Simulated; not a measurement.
# Au3Ti3Ge2Si, r2SCAN: a self-consistent calculation at fixed positions

Program: an electronic-structure code (development build), plane waves with its own PAW datasets. The cell is a crystal's, with a point defect. It was generated, and needn't be a real material.

## Input

Lengths are in Å, energies in eV and positions fractional. Keys for the starting density, mixing and convergence are left out.

```yaml
crystal:
  lattice:
    - [6.812745, -0.001372, 0.00395]
    - [-3.407561, 5.909371, -0.007865]
    - [0.002213, -0.003811, 3.818678]
  atoms:
    - { symbol: Au, position: [0.25825, 0.996805, 0.515048] }
    - { symbol: Au, position: [0.715247, 0.715509, 0.528124] }
    - { symbol: Au, position: [0.0265, 0.285128, 0.523729] }
    - { symbol: Ti, position: [0.594133, 0.984422, 0.030871] }
    - { symbol: Ti, position: [0.418987, 0.439486, 0.997564] }
    - { symbol: Ti, position: [0.033311, 0.618691, 0.023378] }
    - { symbol: Ge, position: [0.35748, 0.66932, 0.512467] }
    - { symbol: Ge, position: [0.653646, 0.314439, 0.461837] }
    - { symbol: Si, position: [0.997414, 0.007045, 0.084104] }
kpoints:
  mp_grid: { grid: [3, 3, 5], shift: [0.0, 0.0, 0.0] }
magnetization:
  spin_polarized: false
scf:
  occupations: { method: tetrahedron }
  lower_state_search: "off"
hamiltonian:
  pseudopotentials: { kind: paw }
  xc: r2scan
basis:
  ecutwfc: 500
```

## Result

- Free energy: -56250.6523 eV per cell, -6250.0725 eV per atom (its zero depends on the PAW datasets)
- Valence electrons: 125
- k-points at the start of the run: 23
- Spin: not polarised

Electrons near each atom are the smooth valence density's integral over a sphere (radii in Å: Au 1.40, Ti 1.40, Ge 1.40, Si 1.40). The spheres may overlap, only waves up to 11 Å⁻¹ are summed, and the values aren't ionic charges.

| Atom | Electrons |
|---|---|
| Au 1 | 18.07 |
| Au 2 | 18.18 |
| Au 3 | 18.07 |
| Ti 4 | 10.75 |
| Ti 5 | 10.81 |
| Ti 6 | 10.61 |
| Ge 7 | 13.61 |
| Ge 8 | 13.21 |
| Si 9 | 3.56 |

Long-wave Fourier components of the smooth valence density, as its integral over the cell times exp(-iG·r), in electrons:

| h k l | d, Å | Re | Im |
|---|---|---|---|
| 0 1 0 | 5.909 | -5.57 | 3.84 |
| 1 -1 0 | 5.903 | -0.57 | 3.83 |
| 1 0 0 | 5.901 | -7.60 | -3.98 |
| 0 0 1 | 3.819 | -35.8 | 0.37 |
| 1 -2 0 | 3.411 | -5.51 | -16.6 |
| 1 1 0 | 3.409 | -1.69 | -13.7 |
| 2 -1 0 | 3.406 | -4.11 | 9.87 |
| 0 1 -1 | 3.210 | -0.02 | 3.64 |
| 1 -1 1 | 3.209 | -8.27 | 5.61 |
| 1 0 1 | 3.206 | 1.22 | 2.68 |
| 1 0 -1 | 3.206 | -3.98 | -0.37 |
| 0 1 1 | 3.204 | -4.67 | 2.45 |
| 1 -1 -1 | 3.203 | -2.19 | -3.52 |
| 0 2 0 | 2.954 | -7.36 | -1.53 |

This state isn't known to be the ground state.
